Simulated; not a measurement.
# Ge2Sc6H2, PBE: a self-consistent calculation at fixed positions

Program: an electronic-structure code (development build), plane waves with its own PAW datasets. The cell is a known structure type with other elements put in, at an estimated volume. It was generated, and needn't be a real material.

## Input

Lengths are in Å, energies in eV and positions fractional. Keys for the starting density, mixing and convergence are left out.

```yaml
crystal:
  lattice:
    - [0.0, 5.814569, 0.0]
    - [5.814569, 0.0, 0.0]
    - [2.907285, 2.907285, -4.359846]
  atoms:
    - { symbol: Ge, position: [0.75, 0.25, 0.5] }
    - { symbol: Ge, position: [0.25, 0.75, 0.5] }
    - { symbol: Sc, position: [0.7, 0.2, 0.0] }
    - { symbol: Sc, position: [0.2, 0.3, 0.0] }
    - { symbol: Sc, position: [0.3, 0.8, 0.0] }
    - { symbol: Sc, position: [0.8, 0.7, 0.0] }
    - { symbol: H, position: [0.0, 0.0, 0.0] }
    - { symbol: H, position: [0.5, 0.5, 0.0] }
    - { symbol: Sc, position: [0.25, 0.25, 0.5] }
    - { symbol: Sc, position: [0.75, 0.75, 0.5] }
kpoints:
  mp_grid: { grid: [4, 4, 4], shift: [0.0, 0.0, 0.5] }
magnetization:
  spin_polarized: false
scf:
  occupations: { method: fermi_dirac }
  lower_state_search: "off"
hamiltonian:
  pseudopotentials: { kind: paw }
  xc: pbe
total_charge: 1
basis:
  ecutwfc: 420
```

## Result

- Free energy: -21453.0595 eV per cell, -2145.3060 eV per atom (its zero depends on the PAW datasets)
- Energy extrapolated to zero smearing: -21452.8639 eV per cell
- Valence electrons: 95
- k-points at the start of the run: 11
- Spin: not polarised

Electrons near each atom are the smooth valence density's integral over a sphere (radii in Å: Ge 1.40, Sc 1.40, H 0.66). The spheres may overlap, only waves up to 11 Å⁻¹ are summed, and the values aren't ionic charges.

| Atom | Electrons |
|---|---|
| Ge 1 | 13.12 |
| Ge 2 | 13.12 |
| Sc 3 | 9.77 |
| Sc 4 | 9.77 |
| Sc 5 | 9.77 |
| Sc 6 | 9.77 |
| H 7 | 0.72 |
| H 8 | 0.72 |
| Sc 9 | 9.67 |
| Sc 10 | 9.67 |

Long-wave Fourier components of the smooth valence density, as its integral over the cell times exp(-iG·r), in electrons:

| h k l | d, Å | Re | Im |
|---|---|---|---|
| 0 0 1 | 4.360 | -5.11 | 0.00 |
| 1 1 1 | 4.112 | -8.23 | 0.00 |
| 1 -1 0 | 4.112 | -8.23 | 0.00 |
| 1 1 2 | 2.991 | 5.66 | 0.00 |
| 1 -1 1 | 2.991 | 5.66 | 0.00 |
| 1 1 0 | 2.991 | 5.66 | 0.00 |
| 1 -1 -1 | 2.991 | 5.66 | 0.00 |
| 0 2 1 | 2.907 | 12.8 | 0.00 |
| 2 0 1 | 2.907 | 12.8 | 0.00 |
| 2 1 2 | 2.492 | -11.9 | 0.00 |
| 1 2 1 | 2.492 | 11.9 | 0.00 |
| 1 2 2 | 2.492 | 11.9 | 0.00 |
| 1 -2 0 | 2.492 | -11.9 | 0.00 |
| 1 -2 -1 | 2.492 | -11.9 | 0.00 |

This state isn't known to be the ground state.
